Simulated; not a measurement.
# As2Cd2Bi2S4, a composed functional: a self-consistent calculation at fixed positions

Program: an electronic-structure code (development build), plane waves with its own PAW datasets. The cell is a known structure type with other elements put in, at an estimated volume. It was generated, and needn't be a real material.

## Input

Lengths are in Å, energies in eV and positions fractional. Keys for the starting density, mixing and convergence are left out.

```yaml
crystal:
  lattice:
    - [0.0, 3.899803, 0.0]
    - [6.307047, -1.949902, 0.0]
    - [0.173965, 0.0, -9.314357]
  atoms:
    - { symbol: As, position: [0.28313, 0.56626, 0.30409] }
    - { symbol: As, position: [0.71687, 0.43374, 0.69591] }
    - { symbol: Cd, position: [0.0, 0.0, 0.5] }
    - { symbol: Cd, position: [0.0, 0.0, 0.0] }
    - { symbol: Bi, position: [0.63792, 0.27584, 0.0724] }
    - { symbol: Bi, position: [0.36208, 0.72416, 0.9276] }
    - { symbol: S, position: [0.9196, 0.8392, 0.2559] }
    - { symbol: S, position: [0.0804, 0.1608, 0.7441] }
    - { symbol: S, position: [0.3567, 0.7134, 0.5534] }
    - { symbol: S, position: [0.6433, 0.2866, 0.4466] }
kpoints:
  mp_grid: { grid: [5, 3, 2], shift: [0.5, 0.0, 0.5] }
magnetization:
  spin_polarized: false
scf:
  occupations: { method: gaussian, width: 0.1084 }
  lower_state_search: "off"
hamiltonian:
  pseudopotentials: { kind: paw }
  xc: { exchange: { slater: 0.18, pbe: 0.82 }, correlation: vwn5 }
basis:
  ecutwfc: 420
```

## Result

- Free energy: -54776.5554 eV per cell, -5477.6555 eV per atom (its zero depends on the PAW datasets)
- Energy extrapolated to zero smearing: -54776.5419 eV per cell
- Valence electrons: 124
- k-points at the start of the run: 15
- Spin: not polarised

Electrons near each atom are the smooth valence density's integral over a sphere (radii in Å: As 1.40, Cd 1.40, Bi 1.40, S 1.32). The spheres may overlap, only waves up to 11 Å⁻¹ are summed, and the values aren't ionic charges.

| Atom | Electrons |
|---|---|
| As 1 | 13.64 |
| As 2 | 13.64 |
| Cd 3 | 18.79 |
| Cd 4 | 19.13 |
| Bi 5 | 12.88 |
| Bi 6 | 12.88 |
| S 7 | 5.30 |
| S 8 | 5.30 |
| S 9 | 5.25 |
| S 10 | 5.25 |

Long-wave Fourier components of the smooth valence density, as its integral over the cell times exp(-iG·r), in electrons:

| h k l | d, Å | Re | Im |
|---|---|---|---|
| 0 0 1 | 9.314 | 4.56 | 0.00 |
| 0 1 0 | 6.306 | 10.4 | 0.00 |
| 0 1 1 | 5.268 | 10.5 | 0.00 |
| 0 1 -1 | 5.177 | 1.86 | 0.00 |
| 0 0 2 | 4.657 | 26.1 | 0.00 |
| 0 1 2 | 3.780 | 22.7 | 0.00 |
| 1 0 0 | 3.726 | 15.2 | 0.00 |
| 1 -1 0 | 3.726 | 15.2 | 0.00 |
| 0 1 -2 | 3.713 | 56.2 | 0.00 |
| 1 0 1 | 3.466 | -14.5 | 0.00 |
| 1 -1 -1 | 3.466 | -14.5 | 0.00 |
| 1 0 -1 | 3.453 | 3.68 | 0.00 |
| 1 -1 1 | 3.453 | 3.68 | 0.00 |
| 0 2 0 | 3.153 | 18.2 | 0.00 |

This state isn't known to be the ground state.
